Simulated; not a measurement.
# Cs2Fe4Sb4, PBE: a self-consistent calculation at fixed positions

Program: an electronic-structure code (development build), plane waves with its own PAW datasets. The cell is disordered. It was generated, and needn't be a real material.

## Input

Lengths are in Å, energies in eV and positions fractional. Keys for the starting density, mixing and convergence are left out.

```yaml
crystal:
  lattice:
    - [6.565656, -2.41787, 0.329878]
    - [0.013315, 6.569618, 1.425332]
    - [0.012817, 1.953592, 6.836771]
  atoms:
    - { symbol: Cs, position: [0.572212, 0.138719, 0.419392] }
    - { symbol: Cs, position: [0.954083, 0.727822, 0.423728] }
    - { symbol: Fe, position: [0.134808, 0.174281, 0.543628] }
    - { symbol: Fe, position: [0.717262, 0.524105, 0.902935] }
    - { symbol: Fe, position: [0.507039, 0.876811, 0.078415] }
    - { symbol: Fe, position: [0.358321, 0.639015, 0.864428] }
    - { symbol: Sb, position: [0.080374, 0.800401, 0.939428] }
    - { symbol: Sb, position: [0.027742, 0.320784, 0.144405] }
    - { symbol: Sb, position: [0.447017, 0.510782, 0.580658] }
    - { symbol: Sb, position: [0.301114, 0.177276, 0.004118] }
kpoints:
  mp_grid: { grid: [3, 3, 3], shift: [0.0, 0.5, 0.5] }
magnetization:
  spin_polarized: false
scf:
  occupations: { method: fermi_dirac }
  lower_state_search: "off"
hamiltonian:
  pseudopotentials: { kind: paw }
  xc: pbe
basis:
  ecutwfc: 420
```

## Result

- Free energy: -55190.2496 eV per cell, -5519.0250 eV per atom (its zero depends on the PAW datasets)
- Energy extrapolated to zero smearing: -55189.7996 eV per cell
- Valence electrons: 142
- k-points at the start of the run: 14
- Spin: not polarised

Electrons near each atom are the smooth valence density's integral over a sphere (radii in Å: Cs 1.40, Fe 1.40, Sb 1.40). The spheres may overlap, only waves up to 11 Å⁻¹ are summed, and the values aren't ionic charges.

| Atom | Electrons |
|---|---|
| Cs 1 | 6.74 |
| Cs 2 | 6.75 |
| Fe 3 | 15.31 |
| Fe 4 | 15.21 |
| Fe 5 | 15.10 |
| Fe 6 | 15.52 |
| Sb 7 | 13.26 |
| Sb 8 | 13.22 |
| Sb 9 | 13.17 |
| Sb 10 | 13.27 |

Long-wave Fourier components of the smooth valence density, as its integral over the cell times exp(-iG·r), in electrons:

| h k l | d, Å | Re | Im |
|---|---|---|---|
| 1 0 0 | 6.569 | -9.06 | -27.9 |
| 0 0 1 | 6.216 | 30.2 | 10.7 |
| 0 1 1 | 5.753 | -16.0 | 0.70 |
| 0 1 0 | 5.564 | -11.9 | 2.10 |
| 1 -1 0 | 5.223 | 16.2 | 2.04 |
| 1 -1 -1 | 4.952 | -28.9 | -23.2 |
| 1 0 1 | 4.832 | 0.87 | -13.3 |
| 1 0 -1 | 4.253 | -13.7 | 6.63 |
| 1 1 1 | 3.893 | -8.75 | 11.4 |
| 1 1 0 | 3.668 | -1.97 | -24.8 |
| 0 1 2 | 3.538 | -15.6 | -17.6 |
| 1 -1 1 | 3.445 | -11.2 | 9.72 |
| 0 1 -1 | 3.407 | 10.5 | 35.5 |
| 2 -1 0 | 3.384 | 21.3 | -27.4 |

This state isn't known to be the ground state.
